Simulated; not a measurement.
# F6CoSn, PBE: a self-consistent calculation at fixed positions

Program: an electronic-structure code (development build), plane waves with its own PAW datasets. The cell is a slab in vacuum. It was generated, and needn't be a real material.

## Input

Lengths are in Å, energies in eV and positions fractional. Keys for the starting density, mixing and convergence are left out.

```yaml
crystal:
  lattice:
    - [5.160684, 0.0, 0.0]
    - [-0.202215, -5.518586, 0.0]
    - [0.0, 0.0, 20.37664315]
  atoms:
    - { symbol: F, position: [0.043369, 0.915776, 0.54391827] }
    - { symbol: F, position: [0.543753, 0.810555, 0.58285573] }
    - { symbol: F, position: [0.639517, 0.105549, 0.4701501] }
    - { symbol: F, position: [0.442766, 0.625313, 0.45470279] }
    - { symbol: F, position: [0.95252, 0.723517, 0.41714427] }
    - { symbol: F, position: [0.850526, 0.432695, 0.53503935] }
    - { symbol: Co, position: [0.232873, 0.272849, 0.49984023] }
    - { symbol: Sn, position: [0.740193, 0.772938, 0.50127857] }
kpoints:
  mp_grid: { grid: [4, 3, 1], shift: [0.0, 0.0, 0.0] }
magnetization:
  spin_polarized: true
scf:
  occupations: { method: fermi_dirac }
hamiltonian:
  pseudopotentials: { kind: paw }
  xc: pbe
efield:
  axis: 3
  dipole_correction: true
basis:
  ecutwfc: 420
```

## Result

- Free energy: -15998.0065 eV per cell, -1999.7508 eV per atom (its zero depends on the PAW datasets)
- Energy extrapolated to zero smearing: -15997.9923 eV per cell
- Valence electrons: 73
- k-points at the start of the run: 7
- Spin: collinear
- Total spin moment of the cell: about 3.0 μB

Electrons near each atom are the smooth valence density's integral over a sphere (radii in Å: F 0.96, Co 1.39, Sn 1.40). The spheres may overlap, only waves up to 11 Å⁻¹ are summed, and the values aren't ionic charges. The spin moments are the program's own, from other spheres that don't overlap.

| Atom | Electrons | Spin moment, μB |
|---|---|---|
| F 1 | 6.70 | 0.04 |
| F 2 | 6.68 | 0.01 |
| F 3 | 6.67 | 0.03 |
| F 4 | 6.68 | 0.03 |
| F 5 | 6.64 | 0.02 |
| F 6 | 6.65 | 0.05 |
| Co 7 | 15.32 | 2.64 |
| Sn 8 | 12.79 | 0.00 |

Long-wave Fourier components of the smooth valence density, as the integral over the cell of the density times exp(-iG·r), in electrons:

| h k l | d, Å | Re | Im |
|---|---|---|---|
| 0 0 1 | 20.377 | -69.6 | 0.25 |
| 0 0 2 | 10.188 | 60.3 | -0.48 |
| 0 0 3 | 6.792 | -47.3 | 0.66 |
| 0 1 0 | 5.519 | 1.07 | 10.4 |
| 0 1 1 | 5.327 | -0.57 | -6.04 |
| 0 1 -1 | 5.327 | -1.24 | -10.8 |
| 1 0 0 | 5.157 | 0.72 | 6.37 |
| 0 0 4 | 5.094 | 33.5 | -0.77 |
| 1 0 1 | 5.000 | -1.11 | -6.92 |
| 1 0 -1 | 5.000 | -0.30 | -4.50 |
| 0 1 2 | 4.853 | -0.12 | -1.04 |
| 0 1 -2 | 4.853 | 1.02 | 7.12 |
| 1 0 2 | 4.601 | 1.46 | 4.99 |
| 1 0 -2 | 4.601 | -0.09 | 2.85 |

This state isn't known to be the ground state.
